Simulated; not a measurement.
# CsHgCBr2, PBE: a self-consistent calculation at fixed positions

Program: an electronic-structure code (development build), plane waves with its own PAW datasets. The cell is a crystal's, with a point defect. It was generated, and needn't be a real material.

## Input

Lengths are in Å, energies in eV and positions fractional. Keys for the starting density, mixing and convergence are left out.

```yaml
crystal:
  lattice:
    - [5.350796, 0.062443, 0.066097]
    - [0.062443, 5.380202, 0.007175]
    - [0.066097, 0.007175, 5.236199]
  atoms:
    - { symbol: Cs, position: [0.005257, 0.009662, 0.00787] }
    - { symbol: Hg, position: [0.500073, 0.505448, 0.491454] }
    - { symbol: C, position: [0.996625, 0.504373, 0.502104] }
    - { symbol: Br, position: [0.514101, 0.008801, 0.50042] }
    - { symbol: Br, position: [0.502576, 0.498382, 0.998522] }
kpoints:
  mp_grid: { grid: [4, 4, 4], shift: [0.0, 0.0, 0.0] }
magnetization:
  spin_polarized: false
scf:
  occupations: { method: cold, width: 0.0206 }
  lower_state_search: "off"
hamiltonian:
  pseudopotentials: { kind: paw }
  xc: pbe
basis:
  ecutwfc: 420
```

## Result

- Free energy: -25297.9817 eV per cell, -5059.5963 eV per atom (its zero depends on the PAW datasets)
- Energy extrapolated to zero smearing: -25297.9819 eV per cell
- Valence electrons: 47
- k-points at the start of the run: 36
- Spin: not polarised

Electrons near each atom are the smooth valence density's integral over a sphere (radii in Å: Cs 1.40, Hg 1.40, C 1.06, Br 1.40). The spheres may overlap, only waves up to 11 Å⁻¹ are summed, and the values aren't ionic charges.

| Atom | Electrons |
|---|---|
| Cs 1 | 6.68 |
| Hg 2 | 18.57 |
| C 3 | 3.02 |
| Br 4 | 6.11 |
| Br 5 | 6.14 |

Long-wave Fourier components of the smooth valence density, as its integral over the cell times exp(-iG·r), in electrons:

| h k l | d, Å | Re | Im |
|---|---|---|---|
| 0 1 0 | 5.379 | -14.2 | -0.05 |
| 1 0 0 | 5.348 | -18.2 | 0.44 |
| 0 0 1 | 5.235 | -14.1 | -1.09 |
| 1 1 0 | 3.837 | 16.4 | -0.34 |
| 1 0 1 | 3.789 | 16.2 | 0.06 |
| 0 1 1 | 3.756 | 13.6 | -0.15 |
| 1 -1 0 | 3.749 | 16.0 | 0.51 |
| 0 1 -1 | 3.747 | 13.5 | -1.16 |
| 1 0 -1 | 3.695 | 15.9 | -1.04 |
| 1 1 1 | 3.124 | -1.28 | -1.19 |
| 1 -1 1 | 3.071 | -1.33 | -1.26 |
| 1 1 -1 | 3.067 | -1.37 | 0.54 |
| 1 -1 -1 | 3.026 | -1.52 | 0.43 |
| 0 2 0 | 2.689 | 20.0 | -1.37 |

This state isn't known to be the ground state.
